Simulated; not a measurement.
# Ir4Dy4Se4, r2SCAN: a self-consistent calculation at fixed positions

Program: an electronic-structure code (development build), plane waves with its own PAW datasets. The cell is a known structure type with other elements put in, at an estimated volume. It was generated, and needn't be a real material.

## Input

Lengths are in Å, energies in eV and positions fractional. Keys for the starting density, mixing and convergence are left out.

```yaml
crystal:
  lattice:
    - [6.167515, 0.0, 0.0]
    - [0.0, 6.167515, 0.0]
    - [0.0, 0.0, 6.167515]
  atoms:
    - { symbol: Ir, position: [0.9933, 0.2612, 0.0022] }
    - { symbol: Ir, position: [0.0067, 0.7388, 0.5022] }
    - { symbol: Ir, position: [0.5067, 0.2612, 0.5022] }
    - { symbol: Ir, position: [0.4933, 0.7388, 0.0022] }
    - { symbol: Dy, position: [0.3776, 0.6276, 0.3776] }
    - { symbol: Dy, position: [0.6224, 0.3724, 0.8776] }
    - { symbol: Dy, position: [0.1224, 0.6276, 0.8776] }
    - { symbol: Dy, position: [0.8776, 0.3724, 0.3776] }
    - { symbol: Se, position: [0.6224, 0.8724, 0.6224] }
    - { symbol: Se, position: [0.3776, 0.1276, 0.1224] }
    - { symbol: Se, position: [0.8776, 0.8724, 0.1224] }
    - { symbol: Se, position: [0.1224, 0.1276, 0.6224] }
kpoints:
  mp_grid: { grid: [3, 3, 3], shift: [0.0, 0.0, 0.0] }
magnetization:
  spin_polarized: false
scf:
  occupations: { method: fermi_dirac }
  lower_state_search: standard
hamiltonian:
  pseudopotentials: { kind: paw }
  xc: r2scan
basis:
  ecutwfc: 500
```

## Result

- Free energy: -112163.0446 eV per cell, -9346.9204 eV per atom (its zero depends on the PAW datasets)
- Energy extrapolated to zero smearing: -112162.5944 eV per cell
- Valence electrons: 212
- k-points at the start of the run: 8
- Spin: not polarised

Electrons near each atom are the smooth valence density's integral over a sphere (radii in Å: Ir 1.40, Dy 1.40, Se 1.40). The spheres may overlap, only waves up to 11 Å⁻¹ are summed, and the values aren't ionic charges.

| Atom | Electrons |
|---|---|
| Ir 1 | 16.33 |
| Ir 2 | 16.33 |
| Ir 3 | 16.33 |
| Ir 4 | 16.33 |
| Dy 5 | 18.39 |
| Dy 6 | 18.39 |
| Dy 7 | 18.39 |
| Dy 8 | 18.39 |
| Se 9 | 15.18 |
| Se 10 | 15.18 |
| Se 11 | 15.18 |
| Se 12 | 15.18 |

Long-wave Fourier components of the smooth valence density, as its integral over the cell times exp(-iG·r), in electrons:

| h k l | d, Å | Re | Im |
|---|---|---|---|
| 0 1 0 | 6.168 | -13.0 | 0.00 |
| 1 1 0 | 4.361 | 7.40 | 0.00 |
| 1 -1 0 | 4.361 | -7.40 | 0.00 |
| 1 1 1 | 3.561 | -3.70 | -7.42 |
| 1 1 -1 | 3.561 | 3.70 | -7.42 |
| 1 -1 1 | 3.561 | 3.70 | 7.42 |
| 1 -1 -1 | 3.561 | -3.70 | 7.42 |
| 0 0 2 | 3.084 | 44.5 | 6.03 |
| 0 2 0 | 3.084 | -44.0 | 0.00 |
| 2 0 0 | 3.084 | 44.3 | 0.00 |
| 0 1 2 | 2.758 | -3.14 | -61.4 |
| 0 1 -2 | 2.758 | -3.14 | 61.4 |
| 1 2 0 | 2.758 | -61.8 | 0.00 |
| 1 -2 0 | 2.758 | 61.8 | 0.00 |

This state isn't known to be the ground state.
